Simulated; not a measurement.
# Hg2O2Ni, r2SCAN: a self-consistent calculation at fixed positions

Program: an electronic-structure code (development build), plane waves with its own PAW datasets. The cell is a known structure type with other elements put in, at an estimated volume. It was generated, and needn't be a real material.

## Input

Lengths are in Å, energies in eV and positions fractional. Keys for the starting density, mixing and convergence are left out.

```yaml
crystal:
  lattice:
    - [3.128028, 0.0, 0.0]
    - [-1.564014, 2.708954, 0.0]
    - [-1.564014, 0.902985, 8.617846]
  atoms:
    - { symbol: Hg, position: [0.2137, 0.7863, 0.6411] }
    - { symbol: Hg, position: [0.7863, 0.2137, 0.3589] }
    - { symbol: O, position: [0.3762, 0.6238, 0.1286] }
    - { symbol: O, position: [0.6238, 0.3762, 0.8714] }
    - { symbol: Ni, position: [0.0, 0.0, 0.0] }
kpoints:
  mp_grid: { grid: [7, 7, 2], shift: [0.0, 0.0, 0.5] }
magnetization:
  spin_polarized: false
scf:
  occupations: { method: fermi_dirac, width: 0.0107 }
  lower_state_search: "off"
hamiltonian:
  pseudopotentials: { kind: paw }
  xc: r2scan
basis:
  ecutwfc: 500
```

## Result

- Free energy: -34634.4072 eV per cell, -6926.8814 eV per atom (its zero depends on the PAW datasets)
- Energy extrapolated to zero smearing: -34634.4059 eV per cell
- Valence electrons: 70
- k-points at the start of the run: 28
- Spin: not polarised

Electrons near each atom are the smooth valence density's integral over a sphere (radii in Å: Hg 1.40, O 0.95, Ni 1.38). The spheres may overlap, only waves up to 11 Å⁻¹ are summed, and the values aren't ionic charges.

| Atom | Electrons |
|---|---|
| Hg 1 | 18.55 |
| Hg 2 | 18.55 |
| O 3 | 5.52 |
| O 4 | 5.52 |
| Ni 5 | 17.47 |

Long-wave Fourier components of the smooth valence density, as its integral over the cell times exp(-iG·r), in electrons:

| h k l | d, Å | Re | Im |
|---|---|---|---|
| 0 0 1 | 8.618 | 1.59 | 0.00 |
| 0 0 2 | 4.309 | 8.67 | 0.00 |
| 0 0 3 | 2.873 | 27.9 | 0.00 |
| 0 1 0 | 2.694 | 12.1 | 0.00 |
| 1 0 0 | 2.694 | 12.1 | 0.00 |
| 1 -1 -1 | 2.694 | 12.1 | 0.00 |
| 0 1 1 | 2.651 | -7.28 | 0.00 |
| 1 0 -1 | 2.651 | -7.28 | 0.00 |
| 1 -1 0 | 2.651 | -7.27 | 0.00 |
| 0 1 -1 | 2.498 | 17.3 | 0.00 |
| 1 0 1 | 2.498 | 17.3 | 0.00 |
| 1 -1 -2 | 2.498 | 17.3 | 0.00 |
| 0 1 2 | 2.400 | 35.6 | 0.00 |
| 1 0 -2 | 2.400 | 35.6 | 0.00 |

This state isn't known to be the ground state.
